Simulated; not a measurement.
# MnCl2, PBE0: a self-consistent calculation at fixed positions

Program: an electronic-structure code (development build), plane waves with its own PAW datasets. The cell is a known structure type with other elements put in, at an estimated volume. It was generated, and needn't be a real material.

## Input

Lengths are in Å, energies in eV and positions fractional. Keys for the starting density, mixing and convergence are left out.

```yaml
crystal:
  lattice:
    - [1.147283, -3.527837, 0.0]
    - [0.0, 1.95047, -3.155563]
    - [5.997594, 0.0, 0.0]
  atoms:
    - { symbol: Mn, position: [0.0, 0.0, 0.0], spin: 4.5 }
    - { symbol: Cl, position: [0.5, 0.75, 0.75] }
    - { symbol: Cl, position: [0.5, 0.25, 0.25] }
kpoints:
  mp_grid: { grid: [4, 3, 2], shift: [0, 0, 0] }
magnetization:
  spin_polarized: true
scf:
  occupations: { method: fermi_dirac }
hamiltonian:
  pseudopotentials: { kind: paw }
  xc: pbe0
basis:
  ecutwfc: 420
```

## Result

The hybrid ran on the mesh above. Its free energy and density were then corrected to a 6×6×3 mesh, by adding the change that a PBE run showed between the two meshes.

- Free energy: -6063.5970 eV per cell, -2021.1990 eV per atom (its zero depends on the PAW datasets)
- Valence electrons: 29
- Spin: collinear
- Total spin moment of the cell: about 5.0 μB

Electrons near each atom are the smooth valence density's integral over a sphere (radii in Å: Mn 1.40, Cl 1.28). The spheres may overlap, only waves up to 11 Å⁻¹ are summed, and the values aren't ionic charges. The spin moments are the program's own, from other spheres that don't overlap.

| Atom | Electrons | Spin moment, μB |
|---|---|---|
| Mn 1 | 13.80 | 4.52 |
| Cl 2 | 6.28 | 0.08 |
| Cl 3 | 6.28 | 0.08 |

Long-wave Fourier components of the smooth valence density, as its integral over the cell times exp(-iG·r), in electrons:

| h k l | d, Å | Re | Im |
|---|---|---|---|
| 0 0 1 | 5.602 | 13.0 | 0.00 |
| 1 -1 0 | 3.156 | 10.5 | 0.00 |
| 0 1 0 | 3.156 | 10.5 | 0.00 |
| 1 0 1 | 3.156 | 10.5 | 0.00 |
| 0 1 1 | 3.001 | 3.22 | 0.00 |
| 1 0 0 | 3.001 | 3.22 | 0.00 |
| 1 -1 1 | 3.001 | 3.22 | 0.00 |
| 0 0 2 | 2.801 | 3.61 | 0.00 |
| 1 -1 -1 | 2.552 | 14.7 | 0.00 |
| 0 1 -1 | 2.552 | 14.7 | 0.00 |
| 1 0 2 | 2.552 | 14.7 | 0.00 |
| 0 1 2 | 2.322 | 8.57 | 0.00 |
| 1 0 -1 | 2.322 | 8.58 | 0.00 |
| 1 -1 2 | 2.322 | 8.57 | 0.00 |

This state isn't known to be the ground state.
